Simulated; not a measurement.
# LuRu3B2, PBE: a self-consistent calculation at fixed positions

Program: an electronic-structure code (development build), plane waves with its own PAW datasets. The cell is a known structure type with other elements put in, then strained and with its atoms displaced. It was generated, and needn't be a real material.

## Input

Lengths are in Å, energies in eV and positions fractional. Keys for the starting density, mixing and convergence are left out.

```yaml
crystal:
  lattice:
    - [5.457549, -0.13935, -0.084926]
    - [-2.849455, 4.816618, 0.126189]
    - [-0.04662, 0.053072, 3.029505]
  atoms:
    - { symbol: Lu, position: [0.985947, 0.001098, 0.99336] }
    - { symbol: Ru, position: [0.487216, 0.980573, 0.47545] }
    - { symbol: Ru, position: [0.482237, 0.500412, 0.490686] }
    - { symbol: Ru, position: [0.994756, 0.505995, 0.5409] }
    - { symbol: B, position: [0.328387, 0.689853, 0.947409] }
    - { symbol: B, position: [0.689551, 0.362743, 0.049544] }
kpoints:
  mp_grid: { grid: [4, 4, 6], shift: [0.0, 0.5, 0.0] }
magnetization:
  spin_polarized: false
scf:
  occupations: { method: fermi_dirac }
  lower_state_search: "off"
hamiltonian:
  pseudopotentials: { kind: paw }
  xc: pbe
basis:
  ecutwfc: 420
```

## Result

- Free energy: -32682.1951 eV per cell, -5447.0325 eV per atom (its zero depends on the PAW datasets)
- Energy extrapolated to zero smearing: -32682.1324 eV per cell
- Valence electrons: 79
- k-points at the start of the run: 48
- Spin: not polarised

Electrons near each atom are the smooth valence density's integral over a sphere (radii in Å: Lu 1.40, Ru 1.40, B 1.15). The spheres may overlap, only waves up to 11 Å⁻¹ are summed, and the values aren't ionic charges.

| Atom | Electrons |
|---|---|
| Lu 1 | 22.94 |
| Ru 2 | 15.62 |
| Ru 3 | 15.42 |
| Ru 4 | 15.74 |
| B 5 | 3.47 |
| B 6 | 3.14 |

Long-wave Fourier components of the smooth valence density, as its integral over the cell times exp(-iG·r), in electrons:

| h k l | d, Å | Re | Im |
|---|---|---|---|
| 1 -1 0 | 4.831 | 5.52 | 2.87 |
| 0 1 0 | 4.740 | 5.77 | 2.35 |
| 1 0 0 | 4.626 | 6.27 | -0.09 |
| 0 0 1 | 3.027 | -8.83 | 1.19 |
| 1 -2 0 | 2.795 | 9.68 | 3.79 |
| 2 -1 0 | 2.725 | 9.55 | 0.51 |
| 1 1 0 | 2.676 | 9.47 | -0.03 |
| 1 -1 -1 | 2.617 | 23.0 | 1.42 |
| 0 1 1 | 2.591 | 22.2 | -3.43 |
| 1 0 -1 | 2.543 | 22.4 | -1.71 |
| 1 0 1 | 2.523 | 22.9 | 7.01 |
| 1 -1 1 | 2.516 | 21.5 | -0.10 |
| 0 1 -1 | 2.513 | 22.7 | 0.85 |
| 2 -2 0 | 2.416 | 36.4 | 4.78 |

This state isn't known to be the ground state.
